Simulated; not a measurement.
# Sm2Ni2Al8, r2SCAN: a self-consistent calculation at fixed positions

Program: an electronic-structure code (development build), plane waves with its own PAW datasets. The cell is strained, with displaced atoms. It was generated, and needn't be a real material.

## Input

Lengths are in Å, energies in eV and positions fractional. Keys for the starting density, mixing and convergence are left out.

```yaml
crystal:
  lattice:
    - [4.12491, -0.033346, -0.004835]
    - [2.125901, -7.827192, -0.022903]
    - [0.007805, -0.01738, -6.581606]
  atoms:
    - { symbol: Sm, position: [0.471155, 0.228945, 0.741824] }
    - { symbol: Sm, position: [0.631416, 0.746029, 0.299423] }
    - { symbol: Ni, position: [0.677978, 0.560781, 0.780296] }
    - { symbol: Ni, position: [0.228549, 0.443277, 0.233021] }
    - { symbol: Al, position: [0.273472, 0.613254, 0.941521] }
    - { symbol: Al, position: [0.86517, 0.341625, 0.429585] }
    - { symbol: Al, position: [0.777294, 0.402485, 0.037198] }
    - { symbol: Al, position: [0.192155, 0.616514, 0.567661] }
    - { symbol: Al, position: [0.658261, 0.878392, 0.73932] }
    - { symbol: Al, position: [0.425347, 0.168846, 0.238704] }
    - { symbol: Al, position: [0.979074, 0.998302, 0.014329] }
    - { symbol: Al, position: [0.965976, 0.021656, 0.458406] }
kpoints:
  mp_grid: { grid: [5, 3, 3], shift: [0.5, 0.5, 0.0] }
magnetization:
  spin_polarized: false
scf:
  occupations: { method: fermi_dirac, width: 0.0486 }
  lower_state_search: standard
hamiltonian:
  pseudopotentials: { kind: paw }
  xc: r2scan
basis:
  ecutwfc: 500
```

## Result

- Free energy: -32522.6425 eV per cell, -2710.2202 eV per atom (its zero depends on the PAW datasets)
- Energy extrapolated to zero smearing: -32522.6040 eV per cell
- Valence electrons: 92
- k-points at the start of the run: 23
- Spin: not polarised

Electrons near each atom are the smooth valence density's integral over a sphere (radii in Å: Sm 1.40, Ni 1.38, Al 1.40). The spheres may overlap, only waves up to 11 Å⁻¹ are summed, and the values aren't ionic charges.

| Atom | Electrons |
|---|---|
| Sm 1 | 13.87 |
| Sm 2 | 13.77 |
| Ni 3 | 18.27 |
| Ni 4 | 18.16 |
| Al 5 | 2.95 |
| Al 6 | 2.33 |
| Al 7 | 2.69 |
| Al 8 | 2.29 |
| Al 9 | 2.13 |
| Al 10 | 2.35 |
| Al 11 | 2.00 |
| Al 12 | 2.16 |

Long-wave Fourier components of the smooth valence density, as its integral over the cell times exp(-iG·r), in electrons:

| h k l | d, Å | Re | Im |
|---|---|---|---|
| 0 1 0 | 7.810 | -29.8 | -0.44 |
| 0 0 1 | 6.582 | 0.36 | -0.07 |
| 0 1 1 | 5.046 | 3.14 | -0.42 |
| 0 1 -1 | 5.020 | -13.2 | -4.10 |
| 1 1 0 | 4.004 | -14.8 | 1.96 |
| 1 0 0 | 3.972 | -20.9 | 5.39 |
| 0 2 0 | 3.905 | 3.30 | -4.27 |
| 1 1 1 | 3.426 | 12.8 | 11.4 |
| 1 1 -1 | 3.415 | -8.24 | -11.3 |
| 1 0 1 | 3.402 | -17.8 | -12.8 |
| 1 0 -1 | 3.399 | 19.3 | 10.6 |
| 0 2 1 | 3.366 | 28.2 | -0.76 |
| 0 2 -1 | 3.351 | -13.6 | -0.07 |
| 0 0 2 | 3.291 | -42.2 | 7.16 |

This state isn't known to be the ground state.
